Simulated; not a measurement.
# PZnHf, PBE: a self-consistent calculation at fixed positions

Program: an electronic-structure code (development build), plane waves with its own PAW datasets. The cell is a known structure type with other elements put in, then strained and with its atoms displaced. It was generated, and needn't be a real material.

## Input

Lengths are in Å, energies in eV and positions fractional. Keys for the starting density, mixing and convergence are left out.

```yaml
crystal:
  lattice:
    - [1.905053, 3.322886, -0.012048]
    - [-1.904872, 3.322781, -0.009295]
    - [-0.004464, -0.01998, 6.197599]
  atoms:
    - { symbol: P, position: [0.365381, 0.330935, 0.232515] }
    - { symbol: Zn, position: [0.359915, 0.299946, 0.636452] }
    - { symbol: Hf, position: [0.997815, 0.008619, 0.046207] }
kpoints:
  mp_grid: { grid: [5, 5, 3], shift: [0.5, 0.5, 0.5] }
magnetization:
  spin_polarized: false
scf:
  occupations: { method: fermi_dirac }
  lower_state_search: "off"
hamiltonian:
  pseudopotentials: { kind: paw }
  xc: pbe
basis:
  ecutwfc: 420
```

## Result

- Free energy: -19796.1926 eV per cell, -6598.7309 eV per atom (its zero depends on the PAW datasets)
- Energy extrapolated to zero smearing: -19796.1583 eV per cell
- Valence electrons: 43
- k-points at the start of the run: 38
- Spin: not polarised

Electrons near each atom are the smooth valence density's integral over a sphere (radii in Å: P 1.39, Zn 1.40, Hf 1.40). The spheres may overlap, only waves up to 11 Å⁻¹ are summed, and the values aren't ionic charges.

| Atom | Electrons |
|---|---|
| P 1 | 4.81 |
| Zn 2 | 10.93 |
| Hf 3 | 23.91 |

Long-wave Fourier components of the smooth valence density, as its integral over the cell times exp(-iG·r), in electrons:

| h k l | d, Å | Re | Im |
|---|---|---|---|
| 0 0 1 | 6.197 | 15.6 | -2.43 |
| 1 1 0 | 3.323 | 12.9 | 8.83 |
| 1 0 0 | 3.305 | 11.2 | -8.16 |
| 0 1 0 | 3.305 | 14.5 | -11.3 |
| 0 0 2 | 3.099 | 11.5 | -18.7 |
| 1 1 -1 | 2.936 | 23.0 | 2.73 |
| 1 0 -1 | 2.922 | 15.9 | 12.0 |
| 1 1 1 | 2.921 | 15.2 | -12.7 |
| 0 1 -1 | 2.919 | 13.6 | 10.0 |
| 0 1 1 | 2.914 | 22.0 | -1.96 |
| 1 0 1 | 2.911 | 23.1 | -3.55 |
| 1 1 -2 | 2.273 | 6.66 | 1.90 |
| 1 0 -2 | 2.266 | 18.2 | 4.49 |
| 0 1 -2 | 2.263 | 19.5 | 6.33 |

This state isn't known to be the ground state.
